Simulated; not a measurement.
# Sr2ZrO4, revPBE: a self-consistent calculation at fixed positions

Program: an electronic-structure code (development build), plane waves with its own PAW datasets. The cell is disordered. It was generated, and needn't be a real material.

## Input

Lengths are in Å, energies in eV and positions fractional. Keys for the starting density, mixing and convergence are left out.

```yaml
crystal:
  lattice:
    - [6.100131, -0.176646, -0.87673]
    - [0.319316, 3.824027, -0.304166]
    - [-0.594937, 0.569064, 4.607285]
  atoms:
    - { symbol: Sr, position: [0.074418, 0.239295, 0.789475] }
    - { symbol: Sr, position: [0.91382, 0.757924, 0.231375] }
    - { symbol: Zr, position: [0.528513, 0.023834, 0.672674] }
    - { symbol: O, position: [0.511059, 0.715167, 0.098813] }
    - { symbol: O, position: [0.671729, 0.515445, 0.523137] }
    - { symbol: O, position: [0.187404, 0.219932, 0.329517] }
    - { symbol: O, position: [0.39691, 0.38444, 0.221611] }
kpoints:
  mp_grid: { grid: [3, 5, 4], shift: [0.5, 0.5, 0.5] }
magnetization:
  spin_polarized: false
scf:
  occupations: { method: fermi_dirac }
  lower_state_search: "off"
hamiltonian:
  pseudopotentials: { kind: paw }
  xc: revpbe
basis:
  ecutwfc: 420
```

## Result

- Free energy: -13556.6375 eV per cell, -1936.6625 eV per atom (its zero depends on the PAW datasets)
- Energy extrapolated to zero smearing: -13556.5787 eV per cell
- Valence electrons: 56
- k-points at the start of the run: 30
- Spin: not polarised

Electrons near each atom are the smooth valence density's integral over a sphere (radii in Å: Sr 1.40, Zr 1.40, O 0.95). The spheres may overlap, only waves up to 11 Å⁻¹ are summed, and the values aren't ionic charges.

| Atom | Electrons |
|---|---|
| Sr 1 | 8.30 |
| Sr 2 | 8.28 |
| Zr 3 | 9.89 |
| O 4 | 5.57 |
| O 5 | 5.60 |
| O 6 | 5.69 |
| O 7 | 5.55 |

Long-wave Fourier components of the smooth valence density, as its integral over the cell times exp(-iG·r), in electrons:

| h k l | d, Å | Re | Im |
|---|---|---|---|
| 1 0 0 | 5.920 | -6.25 | -0.91 |
| 0 0 1 | 4.501 | -3.95 | -4.82 |
| 1 0 -1 | 4.171 | 5.19 | -1.62 |
| 0 1 0 | 3.836 | -0.75 | -3.89 |
| 1 1 0 | 3.338 | -11.4 | -5.28 |
| 1 0 1 | 3.189 | -2.01 | -3.93 |
| 1 -1 0 | 3.113 | 11.9 | 1.49 |
| 0 1 1 | 2.998 | 5.77 | 12.1 |
| 2 0 0 | 2.960 | 10.0 | -4.96 |
| 2 0 -1 | 2.856 | -4.43 | 2.18 |
| 0 1 -1 | 2.848 | -4.92 | -2.80 |
| 1 1 -1 | 2.832 | -3.65 | 2.90 |
| 1 -1 -1 | 2.816 | 4.77 | 20.1 |
| 1 1 1 | 2.552 | 7.57 | -0.51 |

This state isn't known to be the ground state.
